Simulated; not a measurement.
# Rb3GaO6, a composed functional: a self-consistent calculation at fixed positions

Program: an electronic-structure code (development build), plane waves with its own PAW datasets. The cell is a known structure type with other elements put in, then strained and with its atoms displaced. It was generated, and needn't be a real material.

## Input

Lengths are in Å, energies in eV and positions fractional. Keys for the starting density, mixing and convergence are left out.

```yaml
crystal:
  lattice:
    - [0.177862, 4.480019, 4.673254]
    - [4.642948, 0.129917, 4.721199]
    - [4.61061, 4.495626, 0.162256]
  atoms:
    - { symbol: Rb, position: [0.776381, 0.787134, 0.725995] }
    - { symbol: Rb, position: [0.243625, 0.259014, 0.275097] }
    - { symbol: Rb, position: [0.002215, 0.011142, 0.973278] }
    - { symbol: Ga, position: [0.491154, 0.475507, 0.53245] }
    - { symbol: O, position: [0.307075, 0.672438, 0.7161] }
    - { symbol: O, position: [0.685549, 0.291067, 0.705033] }
    - { symbol: O, position: [0.746178, 0.274874, 0.263846] }
    - { symbol: O, position: [0.285082, 0.738882, 0.296359] }
    - { symbol: O, position: [0.690092, 0.694405, 0.2766] }
    - { symbol: O, position: [0.323162, 0.295754, 0.692699] }
kpoints:
  mp_grid: { grid: [4, 4, 4], shift: [0.5, 0.0, 0.0] }
magnetization:
  spin_polarized: false
scf:
  occupations: { method: methfessel_paxton, width: 0.0252 }
  lower_state_search: "off"
hamiltonian:
  pseudopotentials: { kind: paw }
  xc: { exchange: pbe, correlation: pbe }
basis:
  ecutwfc: 420
```

## Result

- Free energy: -16976.6627 eV per cell, -1697.6663 eV per atom (its zero depends on the PAW datasets)
- Energy extrapolated to zero smearing: -16976.6624 eV per cell
- Valence electrons: 76
- k-points at the start of the run: 32
- Spin: not polarised

Electrons near each atom are the smooth valence density's integral over a sphere (radii in Å: Rb 1.40, Ga 1.40, O 0.95). The spheres may overlap, only waves up to 11 Å⁻¹ are summed, and the values aren't ionic charges.

| Atom | Electrons |
|---|---|
| Rb 1 | 7.47 |
| Rb 2 | 7.44 |
| Rb 3 | 7.54 |
| Ga 4 | 15.32 |
| O 5 | 5.51 |
| O 6 | 5.61 |
| O 7 | 5.35 |
| O 8 | 5.36 |
| O 9 | 5.36 |
| O 10 | 5.63 |

Long-wave Fourier components of the smooth valence density, as its integral over the cell times exp(-iG·r), in electrons:

| h k l | d, Å | Re | Im |
|---|---|---|---|
| 1 1 1 | 5.403 | -17.7 | -0.03 |
| 0 1 0 | 5.197 | -11.8 | -2.91 |
| 0 0 1 | 5.157 | -13.8 | 3.06 |
| 1 0 0 | 5.130 | -12.9 | -0.59 |
| 1 1 0 | 4.611 | 18.1 | 4.28 |
| 0 1 1 | 4.533 | 16.5 | 0.04 |
| 1 0 1 | 4.420 | 16.7 | -1.16 |
| 1 2 1 | 3.308 | 17.5 | -5.06 |
| 2 1 1 | 3.230 | 19.0 | -3.37 |
| 1 1 2 | 3.216 | 15.9 | -1.97 |
| 1 0 -1 | 3.162 | 15.6 | 4.92 |
| 0 1 -1 | 3.153 | 14.7 | 3.19 |
| 1 -1 0 | 3.116 | 15.8 | 0.48 |
| 2 2 1 | 2.829 | -3.11 | -2.04 |

This state isn't known to be the ground state.
